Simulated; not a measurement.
# Pd4Al2Lu4, PBE: a self-consistent calculation at fixed positions

Program: an electronic-structure code (development build), plane waves with its own PAW datasets. The cell is a known structure type with other elements put in, then strained and with its atoms displaced. It was generated, and needn't be a real material.

## Input

Lengths are in Å, energies in eV and positions fractional. Keys for the starting density, mixing and convergence are left out.

```yaml
crystal:
  lattice:
    - [0.030776, 5.680118, -0.026545]
    - [4.940637, -2.81333, 0.014938]
    - [1.660845, 0.043758, -7.443916]
  atoms:
    - { symbol: Pd, position: [0.291685, 0.239495, 0.026888] }
    - { symbol: Pd, position: [0.037847, 0.759235, 0.50486] }
    - { symbol: Pd, position: [0.752158, 0.753172, 0.03236] }
    - { symbol: Pd, position: [0.02984, 0.255464, 0.479827] }
    - { symbol: Al, position: [0.128228, 0.017254, 0.771298] }
    - { symbol: Al, position: [0.893579, 0.007541, 0.24073] }
    - { symbol: Lu, position: [0.460506, 0.681225, 0.624212] }
    - { symbol: Lu, position: [0.80802, 0.324481, 0.832286] }
    - { symbol: Lu, position: [0.452346, 0.275258, 0.378719] }
    - { symbol: Lu, position: [0.201416, 0.692848, 0.137403] }
kpoints:
  mp_grid: { grid: [4, 4, 3], shift: [0.0, 0.0, 0.0] }
magnetization:
  spin_polarized: false
scf:
  occupations: { method: fermi_dirac }
  lower_state_search: "off"
hamiltonian:
  pseudopotentials: { kind: paw }
  xc: pbe
basis:
  ecutwfc: 420
```

## Result

- Free energy: -87902.7659 eV per cell, -8790.2766 eV per atom (its zero depends on the PAW datasets)
- Energy extrapolated to zero smearing: -87902.6427 eV per cell
- Valence electrons: 178
- k-points at the start of the run: 26
- Spin: not polarised

Electrons near each atom are the smooth valence density's integral over a sphere (radii in Å: Pd 1.40, Al 1.40, Lu 1.40). The spheres may overlap, only waves up to 11 Å⁻¹ are summed, and the values aren't ionic charges.

| Atom | Electrons |
|---|---|
| Pd 1 | 17.48 |
| Pd 2 | 17.46 |
| Pd 3 | 17.48 |
| Pd 4 | 17.57 |
| Al 5 | 2.26 |
| Al 6 | 2.61 |
| Lu 7 | 22.81 |
| Lu 8 | 22.75 |
| Lu 9 | 23.02 |
| Lu 10 | 22.81 |

Long-wave Fourier components of the smooth valence density, as its integral over the cell times exp(-iG·r), in electrons:

| h k l | d, Å | Re | Im |
|---|---|---|---|
| 0 0 1 | 7.444 | -6.70 | -4.99 |
| 1 0 0 | 4.916 | 1.57 | -18.0 |
| 1 -1 0 | 4.880 | 2.78 | -3.97 |
| 0 1 0 | 4.837 | -24.1 | -1.01 |
| 0 1 1 | 4.531 | 2.11 | -1.84 |
| 1 0 1 | 4.346 | -25.6 | 11.5 |
| 1 -1 -1 | 4.286 | 16.6 | 5.47 |
| 1 -1 1 | 3.903 | -24.2 | -16.5 |
| 1 0 -1 | 3.896 | 32.8 | 10.3 |
| 0 0 2 | 3.722 | 37.8 | -9.58 |
| 0 1 -1 | 3.705 | -1.25 | 10.5 |
| 0 1 2 | 3.319 | 74.5 | 8.73 |
| 1 0 2 | 3.153 | -13.9 | -7.31 |
| 1 -1 -2 | 3.116 | 1.90 | -2.69 |

This state isn't known to be the ground state.
